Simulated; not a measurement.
# YO6Ba2Nb, BLYP: a self-consistent calculation at fixed positions

Program: an electronic-structure code (development build), plane waves with its own PAW datasets. The cell is strained, with displaced atoms. It was generated, and needn't be a real material.

## Input

Lengths are in Å, energies in eV and positions fractional. Keys for the starting density, mixing and convergence are left out.

```yaml
crystal:
  lattice:
    - [0.144714, 4.010993, 4.194757]
    - [4.272449, 0.051392, 4.288079]
    - [4.222509, 4.054375, 0.101332]
  atoms:
    - { symbol: "Y", position: [0.988834, 0.981827, 0.006684] }
    - { symbol: O, position: [0.763871, 0.247237, 0.266157] }
    - { symbol: O, position: [0.280106, 0.719351, 0.270643] }
    - { symbol: O, position: [0.270365, 0.708381, 0.757563] }
    - { symbol: O, position: [0.777201, 0.276217, 0.723853] }
    - { symbol: O, position: [0.286722, 0.253597, 0.747159] }
    - { symbol: O, position: [0.754398, 0.716539, 0.284473] }
    - { symbol: Ba, position: [0.234118, 0.267055, 0.246887] }
    - { symbol: Ba, position: [0.729168, 0.770418, 0.750372] }
    - { symbol: Nb, position: [0.49381, 0.49066, 0.50359] }
kpoints:
  mp_grid: { grid: [4, 4, 4], shift: [0.0, 0.0, 0.5] }
magnetization:
  spin_polarized: false
scf:
  occupations: { method: gaussian, width: 0.022 }
  lower_state_search: "off"
hamiltonian:
  pseudopotentials: { kind: paw }
  xc: blyp
basis:
  ecutwfc: 420
```

## Result

- Free energy: -23794.5785 eV per cell, -2379.4578 eV per atom (its zero depends on the PAW datasets)
- Energy extrapolated to zero smearing: -23794.5785 eV per cell
- Valence electrons: 80
- k-points at the start of the run: 32
- Spin: not polarised

Electrons near each atom are the smooth valence density's integral over a sphere (radii in Å: Y 1.40, O 0.95, Ba 1.40, Nb 1.40). The spheres may overlap, only waves up to 11 Å⁻¹ are summed, and the values aren't ionic charges.

| Atom | Electrons |
|---|---|
| Y 1 | 9.47 |
| O 2 | 5.76 |
| O 3 | 5.87 |
| O 4 | 5.79 |
| O 5 | 5.81 |
| O 6 | 5.80 |
| O 7 | 5.79 |
| Ba 8 | 7.43 |
| Ba 9 | 7.42 |
| Nb 10 | 12.56 |

Long-wave Fourier components of the smooth valence density, as the integral over the cell of the density times exp(-iG·r), in electrons:

| h k l | d, Å | Re | Im |
|---|---|---|---|
| 1 1 1 | 4.871 | -4.09 | 0.67 |
| 0 1 0 | 4.789 | -6.17 | -0.07 |
| 0 0 1 | 4.720 | -4.73 | 0.02 |
| 1 0 0 | 4.653 | -3.26 | 0.43 |
| 1 1 0 | 4.187 | 15.4 | 1.17 |
| 0 1 1 | 4.171 | 15.8 | 1.61 |
| 1 0 1 | 4.006 | 15.4 | -3.57 |
| 1 2 1 | 3.026 | 9.86 | -0.21 |
| 1 1 2 | 2.923 | 9.24 | 1.10 |
| 2 1 1 | 2.896 | 9.68 | 6.49 |
| 0 1 -1 | 2.893 | 9.49 | 0.78 |
| 1 0 -1 | 2.889 | 8.89 | 0.47 |
| 1 -1 0 | 2.857 | 9.06 | 2.98 |
| 1 2 2 | 2.556 | 0.82 | 0.42 |

This state isn't known to be the ground state.
